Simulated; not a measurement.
# NiO2H2, r2SCAN: a self-consistent calculation at fixed positions

Program: an electronic-structure code (development build), plane waves with its own PAW datasets. The cell matches entry 1548811 of the Crystallography Open Database, at 1.022 times its volume per atom.

## Input

Lengths are in Å, energies in eV and positions fractional. Keys for the starting density, mixing and convergence are left out.

```yaml
crystal:
  lattice:
    - [3.149593, 0.0, 0.0]
    - [-1.574797, 2.72763, 0.0]
    - [0.0, 0.0, 4.639576]
  atoms:
    - { symbol: Ni, position: [0.0, 0.0, 0.0] }
    - { symbol: O, position: [0.3333, 0.6667, 0.2153] }
    - { symbol: O, position: [0.6667, 0.3333, 0.7847] }
    - { symbol: H, position: [0.3333, 0.6667, 0.4537] }
    - { symbol: H, position: [0.6667, 0.3333, 0.5463] }
kpoints:
  mp_grid: { grid: [7, 7, 4], shift: [0.0, 0.0, 0.0] }
magnetization:
  spin_polarized: false
scf:
  occupations: { method: gaussian, width: 0.0232 }
  lower_state_search: "off"
hamiltonian:
  pseudopotentials: { kind: paw }
  xc: r2scan
basis:
  ecutwfc: 500
```

## Result

- Free energy: -7012.3498 eV per cell, -1402.4700 eV per atom (its zero depends on the PAW datasets)
- Energy extrapolated to zero smearing: -7012.3496 eV per cell
- Valence electrons: 32
- k-points at the start of the run: 60
- Spin: not polarised

Electrons near each atom are the smooth valence density's integral over a sphere (radii in Å: Ni 1.38, O 0.95, H 0.66). The spheres may overlap, only waves up to 11 Å⁻¹ are summed, and the values aren't ionic charges.

| Atom | Electrons |
|---|---|
| Ni 1 | 17.70 |
| O 2 | 5.73 |
| O 3 | 5.73 |
| H 4 | 0.77 |
| H 5 | 0.77 |

Long-wave Fourier components of the smooth valence density, as its integral over the cell times exp(-iG·r), in electrons:

| h k l | d, Å | Re | Im |
|---|---|---|---|
| 0 0 1 | 4.640 | 16.7 | 0.00 |
| 0 1 0 | 2.728 | 8.31 | 0.00 |
| 1 0 0 | 2.728 | 8.31 | 0.00 |
| 1 -1 0 | 2.728 | 8.31 | 0.00 |
| 0 1 1 | 2.351 | 17.8 | 0.00 |
| 0 1 -1 | 2.351 | 5.06 | 0.00 |
| 1 0 1 | 2.351 | 5.06 | 0.00 |
| 1 0 -1 | 2.351 | 17.8 | 0.00 |
| 1 -1 1 | 2.351 | 17.8 | 0.00 |
| 1 -1 -1 | 2.351 | 5.07 | 0.00 |
| 0 0 2 | 2.320 | 5.73 | 0.00 |
| 0 1 2 | 1.767 | 13.0 | 0.00 |
| 0 1 -2 | 1.767 | 9.97 | 0.00 |
| 1 0 2 | 1.767 | 9.97 | 0.00 |

This state isn't known to be the ground state.
